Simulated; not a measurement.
# Ni2Sb2, PBEsol +U: a self-consistent calculation at fixed positions

Program: an electronic-structure code (development build), plane waves with its own PAW datasets. The cell is a known structure type with other elements put in, at an estimated volume. It was generated, and needn't be a real material.

## Input

Lengths are in Å, energies in eV and positions fractional. Keys for the starting density, mixing and convergence are left out.

```yaml
crystal:
  lattice:
    - [5.5737736, 2.7868868, 2.7868868]
    - [2.7868868, 5.5737736, 2.7868868]
    - [2.7868868, 2.7868868, 5.5737736]
  atoms:
    - { symbol: Ni, position: [0.0, 0.0, 0.0], spin: 3.0 }
    - { symbol: Ni, position: [0.5, 0.5, 0.5], spin: 3.0 }
    - { symbol: Sb, position: [0.25, 0.25, 0.25] }
    - { symbol: Sb, position: [0.75, 0.75, 0.75] }
kpoints:
  mp_grid: { grid: [5, 5, 5], shift: [0.0, 0.0, 0.0] }
magnetization:
  spin_polarized: true
scf:
  occupations: { method: gaussian, width: 0.0747 }
hamiltonian:
  pseudopotentials: { kind: paw }
  xc: pbesol
  hubbard:
    projectors: all-electron-ortho-atomic
    sites: [{ species: Ni, l: d, u_eff: 5.87 }]
basis:
  ecutwfc: 420
```

## Result

- Free energy: -24420.7168 eV per cell, -6105.1792 eV per atom (its zero depends on the PAW datasets)
- Energy extrapolated to zero smearing: -24420.7144 eV per cell
- Valence electrons: 66
- k-points at the start of the run: 63 (the crystal's symmetry wasn't imposed)
- Spin: collinear
- Total spin moment of the cell: about 1.3 μB

Electrons near each atom are the smooth valence density's integral over a sphere (radii in Å: Ni 1.38, Sb 1.40). The spheres may overlap, only waves up to 11 Å⁻¹ are summed, and the values aren't ionic charges. The spin moments are the program's own, from other spheres that don't overlap.

| Atom | Electrons | Spin moment, μB |
|---|---|---|
| Ni 1 | 17.29 | 0.87 |
| Ni 2 | 17.29 | 0.87 |
| Sb 3 | 12.97 | -0.10 |
| Sb 4 | 12.97 | -0.10 |

Long-wave Fourier components of the smooth valence density, as its integral over the cell times exp(-iG·r), in electrons:

| h k l | d, Å | Re | Im |
|---|---|---|---|
| 0 1 1 | 3.218 | 9.41 | 0.00 |
| 1 0 1 | 3.218 | 9.41 | 0.00 |
| 1 1 0 | 3.218 | 9.42 | 0.00 |
| 2 2 2 | 3.218 | 9.45 | 0.00 |
| 1 1 2 | 2.787 | 42.7 | 0.00 |
| 1 2 1 | 2.787 | 42.6 | 0.00 |
| 2 1 1 | 2.787 | 42.6 | 0.00 |
| 0 1 -1 | 1.971 | 32.3 | 0.00 |
| 1 0 -1 | 1.971 | 32.3 | 0.00 |
| 1 -1 0 | 1.971 | 32.2 | 0.00 |
| 2 3 3 | 1.971 | 32.4 | 0.00 |
| 3 2 3 | 1.971 | 32.4 | 0.00 |
| 3 3 2 | 1.971 | 32.2 | 0.00 |
| 0 0 2 | 1.681 | 8.81 | 0.00 |

This state isn't known to be the ground state.
